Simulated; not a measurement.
# Cu6O6V, r2SCAN: a self-consistent calculation at fixed positions

Program: an electronic-structure code (development build), plane waves with its own PAW datasets. The system is an isolated atom, molecule or cluster in a periodic box.

## Input

Lengths are in Å, energies in eV and positions fractional. Keys for the starting density, mixing and convergence are left out.

```yaml
crystal:
  lattice:
    - [14.144442, 0.0, 0.0]
    - [0.0, 14.144442, 0.0]
    - [0.0, 0.0, 14.144442]
  atoms:
    - { symbol: Cu, position: [0.543127985, 0.459709533, 0.285365309] }
    - { symbol: O, position: [0.480530761, 0.345280479, 0.344440681] }
    - { symbol: O, position: [0.566411088, 0.513943446, 0.400762971] }
    - { symbol: Cu, position: [0.322894447, 0.37124694, 0.537876232] }
    - { symbol: V, position: [0.5, 0.5, 0.5] }
    - { symbol: O, position: [0.537349124, 0.408631253, 0.550210203] }
    - { symbol: O, position: [0.385491671, 0.485675993, 0.478800859] }
    - { symbol: O, position: [0.521532688, 0.590763608, 0.57143781] }
    - { symbol: Cu, position: [0.32526772, 0.582906786, 0.41162077] }
    - { symbol: Cu, position: [0.457641558, 0.70610404, 0.537876232] }
    - { symbol: O, position: [0.434358455, 0.651870127, 0.422478569] }
    - { symbol: Cu, position: [0.673128549, 0.37124694, 0.537876232] }
    - { symbol: Cu, position: [0.675501822, 0.582906786, 0.41162077] }
kpoints:
  mp_grid: { grid: [1, 1, 1], shift: [0.0, 0.0, 0.0] }
magnetization:
  spin_polarized: false
scf:
  occupations: { method: fermi_dirac }
  lower_state_search: "off"
hamiltonian:
  pseudopotentials: { kind: paw }
  xc: r2scan
basis:
  ecutwfc: 500
```

## Result

- Free energy: -46094.7525 eV per cell, -3545.7502 eV per atom (its zero depends on the PAW datasets)
- Energy extrapolated to zero smearing: -46094.5448 eV per cell
- Valence electrons: 163
- k-points at the start of the run: 1
- Spin: not polarised

Electrons near each atom are the smooth valence density's integral over a sphere (radii in Å: Cu 1.40, O 0.95, V 1.40). The spheres may overlap, only waves up to 11 Å⁻¹ are summed, and the values aren't ionic charges.

| Atom | Electrons |
|---|---|
| Cu 1 | 18.49 |
| O 2 | 5.34 |
| O 3 | 5.85 |
| Cu 4 | 18.01 |
| V 5 | 15.86 |
| O 6 | 5.86 |
| O 7 | 5.82 |
| O 8 | 5.76 |
| Cu 9 | 18.74 |
| Cu 10 | 18.64 |
| O 11 | 5.59 |
| Cu 12 | 18.04 |
| Cu 13 | 18.35 |

Long-wave Fourier components of the smooth valence density, as its integral over the cell times exp(-iG·r), in electrons:

| h k l | d, Å | Re | Im |
|---|---|---|---|
| 0 0 1 | 14.144 | -133 | -32.5 |
| 0 1 0 | 14.144 | -123 | 4.66 |
| 1 0 0 | 14.144 | -116 | -2.57 |
| 0 1 1 | 10.002 | 103 | 24.6 |
| 0 1 -1 | 10.002 | 92.6 | -38.9 |
| 1 0 1 | 10.002 | 95.9 | 31.2 |
| 1 0 -1 | 10.002 | 87.4 | -18.9 |
| 1 1 0 | 10.002 | 93.3 | -10.3 |
| 1 -1 0 | 10.002 | 79.6 | 6.48 |
| 1 1 1 | 8.166 | -72.5 | -14.9 |
| 1 1 -1 | 8.166 | -70.7 | 34.6 |
| 1 -1 1 | 8.166 | -67.4 | -37.7 |
| 1 -1 -1 | 8.166 | -52.5 | 10.4 |
| 0 0 2 | 7.072 | 75.6 | 24.7 |

This state isn't known to be the ground state.
